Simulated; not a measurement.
# Si2Ba2Zn2, a composed functional: a self-consistent calculation at fixed positions

Program: an electronic-structure code (development build), plane waves with its own PAW datasets. The cell is a known structure type with other elements put in, at an estimated volume. It was generated, and needn't be a real material.

## Input

Lengths are in Å, energies in eV and positions fractional. Keys for the starting density, mixing and convergence are left out.

```yaml
crystal:
  lattice:
    - [4.460112, 0.0, 0.0]
    - [-2.230056, 3.862575, 0.0]
    - [0.0, 0.0, 9.661742]
  atoms:
    - { symbol: Si, position: [0.3333, 0.6667, 0.25] }
    - { symbol: Si, position: [0.6666, 0.3333, 0.75] }
    - { symbol: Ba, position: [0.0, 0.0, 0.0] }
    - { symbol: Ba, position: [0.0, 0.0, 0.5] }
    - { symbol: Zn, position: [0.3333, 0.6667, 0.75] }
    - { symbol: Zn, position: [0.6666, 0.3333, 0.25] }
kpoints:
  mp_grid: { grid: [3, 3, 1], shift: [0, 0, 0] }
magnetization:
  spin_polarized: false
scf:
  occupations: { method: fermi_dirac }
hamiltonian:
  pseudopotentials: { kind: paw }
  xc:
    exchange: pbe
    correlation: pbe
    exx: { coeff: 0.458, omega: 0.236 }
basis:
  ecutwfc: 420
```

## Result

The hybrid ran on the mesh above. Its free energy and density were then corrected to a 5×5×2 mesh, by adding the change that a PBE run showed between the two meshes.

- Free energy: -19830.5953 eV per cell, -3305.0992 eV per atom (its zero depends on the PAW datasets)
- Valence electrons: 52
- k-points at the start of the run: 4
- Spin: not polarised

Electrons near each atom are the smooth valence density's integral over a sphere (radii in Å: Si 1.40, Ba 1.40, Zn 1.40). The spheres may overlap, only waves up to 11 Å⁻¹ are summed, and the values aren't ionic charges.

| Atom | Electrons |
|---|---|
| Si 1 | 3.24 |
| Si 2 | 3.24 |
| Ba 3 | 7.33 |
| Ba 4 | 7.33 |
| Zn 5 | 11.24 |
| Zn 6 | 11.24 |

Long-wave Fourier components of the smooth valence density, as its integral over the cell times exp(-iG·r), in electrons:

| h k l | d, Å | Re | Im |
|---|---|---|---|
| 0 0 2 | 4.831 | -13.4 | 0.00 |
| 0 1 0 | 3.863 | -1.58 | 0.00 |
| 1 0 0 | 3.863 | -1.59 | 0.00 |
| 1 -1 0 | 3.863 | -1.59 | 0.00 |
| 0 1 1 | 3.587 | -13.0 | 0.00 |
| 0 1 -1 | 3.587 | 13.0 | 0.00 |
| 1 0 1 | 3.587 | 12.9 | 0.00 |
| 1 0 -1 | 3.587 | -12.9 | 0.00 |
| 1 -1 1 | 3.587 | -12.9 | 0.00 |
| 1 -1 -1 | 3.587 | 12.9 | 0.00 |
| 0 1 2 | 3.017 | 16.5 | 0.00 |
| 0 1 -2 | 3.017 | 16.5 | 0.00 |
| 1 0 2 | 3.017 | 16.5 | 0.00 |
| 1 0 -2 | 3.017 | 16.5 | 0.00 |

This state isn't known to be the ground state.
